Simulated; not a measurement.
# Ni4LaAg, a composed functional: a self-consistent calculation at fixed positions

Program: an electronic-structure code (development build), plane waves with its own PAW datasets. The cell is a known structure type with other elements put in, at an estimated volume. It was generated, and needn't be a real material.

## Input

Lengths are in Å, energies in eV and positions fractional. Keys for the starting density, mixing and convergence are left out.

```yaml
crystal:
  lattice:
    - [0.0, 3.520449, 3.520449]
    - [3.520449, 0.0, 3.520449]
    - [3.520449, 3.520449, 0.0]
  atoms:
    - { symbol: Ni, position: [0.62567, 0.62567, 0.62567] }
    - { symbol: Ni, position: [0.12299, 0.62567, 0.62567] }
    - { symbol: Ni, position: [0.62567, 0.62567, 0.12299] }
    - { symbol: Ni, position: [0.62567, 0.12299, 0.62567] }
    - { symbol: La, position: [0.25, 0.25, 0.25] }
    - { symbol: Ag, position: [0.0, 0.0, 0.0] }
kpoints:
  mp_grid: { grid: [5, 5, 5], shift: [0.0, 0.0, 0.0] }
magnetization:
  spin_polarized: false
scf:
  occupations: { method: tetrahedron }
  lower_state_search: "off"
hamiltonian:
  pseudopotentials: { kind: paw }
  xc: { exchange: { b88: 0.34, rpbe: 0.66 }, correlation: pbesol }
basis:
  ecutwfc: 420
```

## Result

- Free energy: -37291.1366 eV per cell, -6215.1894 eV per atom (its zero depends on the PAW datasets)
- Valence electrons: 102
- k-points at the start of the run: 10
- Spin: not polarised

Electrons near each atom are the smooth valence density's integral over a sphere (radii in Å: Ni 1.38, La 1.40, Ag 1.40). The spheres may overlap, only waves up to 11 Å⁻¹ are summed, and the values aren't ionic charges.

| Atom | Electrons |
|---|---|
| Ni 1 | 17.81 |
| Ni 2 | 17.81 |
| Ni 3 | 17.81 |
| Ni 4 | 17.81 |
| La 5 | 8.34 |
| Ag 6 | 18.04 |

Long-wave Fourier components of the smooth valence density, as its integral over the cell times exp(-iG·r), in electrons:

| h k l | d, Å | Re | Im |
|---|---|---|---|
| 0 0 1 | 4.065 | -6.39 | 15.8 |
| 0 1 0 | 4.065 | -6.39 | 15.8 |
| 1 0 0 | 4.065 | -6.39 | 15.8 |
| 1 1 1 | 4.065 | -6.39 | -15.8 |
| 0 1 1 | 3.520 | 8.35 | 0.00 |
| 1 0 1 | 3.520 | 8.35 | 0.00 |
| 1 1 0 | 3.520 | 8.35 | 0.00 |
| 0 1 -1 | 2.489 | 13.5 | 0.00 |
| 1 0 -1 | 2.489 | 13.5 | 0.00 |
| 1 1 2 | 2.489 | 13.5 | 0.00 |
| 1 -1 0 | 2.489 | 13.5 | 0.00 |
| 1 2 1 | 2.489 | 13.5 | 0.00 |
| 2 1 1 | 2.489 | 13.5 | 0.00 |
| 0 1 2 | 2.123 | 24.6 | 17.2 |

This state isn't known to be the ground state.
